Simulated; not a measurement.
# Ge2YbRh2, HSE06: a self-consistent calculation at fixed positions

Program: an electronic-structure code (development build), plane waves with its own PAW datasets. The cell is strained, with displaced atoms. It was generated, and needn't be a real material.

## Input

Lengths are in Å, energies in eV and positions fractional. Keys for the starting density, mixing and convergence are left out.

```yaml
crystal:
  lattice:
    - [-0.023798, 4.19031, -0.018322]
    - [4.211627, -0.023798, -9.5e-05]
    - [2.094032, 2.105956, -5.177281]
  atoms:
    - { symbol: Ge, position: [0.344015, 0.381094, 0.254691] }
    - { symbol: Ge, position: [0.641322, 0.592637, 0.747866] }
    - { symbol: Yb, position: [0.010266, 0.036995, 0.985312] }
    - { symbol: Rh, position: [0.788052, 0.254402, 0.498648] }
    - { symbol: Rh, position: [0.311057, 0.784432, 0.464804] }
kpoints:
  mp_grid: { grid: [3, 3, 2], shift: [0, 0, 0] }
magnetization:
  spin_polarized: false
scf:
  occupations: { method: fermi_dirac }
hamiltonian:
  pseudopotentials: { kind: paw }
  xc: hse06
basis:
  ecutwfc: 420
```

## Result

The hybrid ran on the mesh above. Its free energy and density were then corrected to a 5×5×4 mesh, by adding the change that a PBE run showed between the two meshes.

- Free energy: -35198.9970 eV per cell, -7039.7994 eV per atom (its zero depends on the PAW datasets)
- Valence electrons: 86
- k-points at the start of the run: 10
- Spin: not polarised

Electrons near each atom are the smooth valence density's integral over a sphere (radii in Å: Ge 1.40, Yb 1.40, Rh 1.40). The spheres may overlap, only waves up to 11 Å⁻¹ are summed, and the values aren't ionic charges.

| Atom | Electrons |
|---|---|
| Ge 1 | 13.54 |
| Ge 2 | 13.26 |
| Yb 3 | 22.08 |
| Rh 4 | 16.54 |
| Rh 5 | 16.43 |

Long-wave Fourier components of the smooth valence density, as its integral over the cell times exp(-iG·r), in electrons:

| h k l | d, Å | Re | Im |
|---|---|---|---|
| 0 0 1 | 5.168 | -8.51 | -1.39 |
| 0 1 1 | 3.900 | 5.82 | -3.63 |
| 0 1 0 | 3.900 | 3.49 | -6.06 |
| 1 0 1 | 3.895 | 0.54 | 0.05 |
| 1 0 0 | 3.871 | 3.94 | -1.22 |
| 1 -1 0 | 2.987 | 13.8 | 6.14 |
| 1 1 1 | 2.954 | 14.9 | 5.67 |
| 1 0 2 | 2.673 | 29.2 | 1.96 |
| 0 1 2 | 2.667 | 27.6 | -0.02 |
| 0 1 -1 | 2.667 | 22.1 | -2.96 |
| 1 0 -1 | 2.650 | 32.7 | -2.99 |
| 1 -1 1 | 2.593 | 37.3 | 2.29 |
| 0 0 2 | 2.584 | 14.6 | 7.17 |
| 1 -1 -1 | 2.579 | 27.6 | -4.28 |

This state isn't known to be the ground state.
